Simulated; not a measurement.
# Y2P2F8, a composed functional: a self-consistent calculation at fixed positions

Program: an electronic-structure code (development build), plane waves with its own PAW datasets. The cell is a known structure type with other elements put in, at an estimated volume. It was generated, and needn't be a real material.

## Input

Lengths are in Å, energies in eV and positions fractional. Keys for the starting density, mixing and convergence are left out.

```yaml
crystal:
  lattice:
    - [-3.621783, 3.621783, 3.167066]
    - [3.621783, -3.621783, 3.167066]
    - [3.621783, 3.621783, -3.167066]
  atoms:
    - { symbol: "Y", position: [0.875, 0.125, 0.75] }
    - { symbol: "Y", position: [0.125, 0.875, 0.25] }
    - { symbol: P, position: [0.625, 0.375, 0.25] }
    - { symbol: P, position: [0.375, 0.625, 0.75] }
    - { symbol: F, position: [0.6398, 0.2147, 0.4251] }
    - { symbol: F, position: [0.2147, 0.2896, 0.5749] }
    - { symbol: F, position: [0.2896, 0.2147, 0.0749] }
    - { symbol: F, position: [0.2147, 0.6398, 0.9251] }
    - { symbol: F, position: [0.3602, 0.7853, 0.5749] }
    - { symbol: F, position: [0.7853, 0.3602, 0.0749] }
    - { symbol: F, position: [0.7104, 0.7853, 0.9251] }
    - { symbol: F, position: [0.7853, 0.7104, 0.4251] }
kpoints:
  mp_grid: { grid: [4, 4, 4], shift: [0.0, 0.0, 0.0] }
magnetization:
  spin_polarized: false
scf:
  occupations: { method: tetrahedron }
  lower_state_search: "off"
hamiltonian:
  pseudopotentials: { kind: paw }
  xc:
    exchange: { pbe: { weight: 1.0, kappa: 1.232, mu: 0.1779 } }
    correlation: pbesol
basis:
  ecutwfc: 420
```

## Result

- Free energy: -15616.1402 eV per cell, -1301.3450 eV per atom (its zero depends on the PAW datasets)
- Valence electrons: 88
- k-points at the start of the run: 13
- Spin: not polarised

Electrons near each atom are the smooth valence density's integral over a sphere (radii in Å: Y 1.40, P 1.39, F 0.96). The spheres may overlap, only waves up to 11 Å⁻¹ are summed, and the values aren't ionic charges.

| Atom | Electrons |
|---|---|
| Y 1 | 8.99 |
| Y 2 | 8.99 |
| P 3 | 8.56 |
| P 4 | 8.56 |
| F 5 | 6.85 |
| F 6 | 6.85 |
| F 7 | 6.85 |
| F 8 | 6.85 |
| F 9 | 6.85 |
| F 10 | 6.85 |
| F 11 | 6.85 |
| F 12 | 6.85 |

Long-wave Fourier components of the smooth valence density, as its integral over the cell times exp(-iG·r), in electrons:

| h k l | d, Å | Re | Im |
|---|---|---|---|
| 0 1 -1 | 4.768 | -0.95 | 0.00 |
| 1 0 0 | 4.768 | 0.95 | 0.00 |
| 0 1 0 | 4.768 | 0.95 | 0.00 |
| 1 0 -1 | 4.768 | 0.95 | 0.00 |
| 1 -1 1 | 3.622 | -26.7 | 0.00 |
| 1 -1 -1 | 3.622 | 26.7 | 0.00 |
| 0 1 -2 | 2.884 | 6.98 | 0.00 |
| 1 0 1 | 2.884 | 6.98 | 0.00 |
| 0 1 1 | 2.884 | -6.98 | 0.00 |
| 1 0 -2 | 2.884 | 6.98 | 0.00 |
| 1 -2 0 | 2.884 | 6.98 | 0.00 |
| 1 -2 1 | 2.884 | 6.98 | 0.00 |
| 2 -1 0 | 2.884 | 6.98 | 0.00 |
| 2 -1 -1 | 2.884 | -6.98 | 0.00 |

This state isn't known to be the ground state.
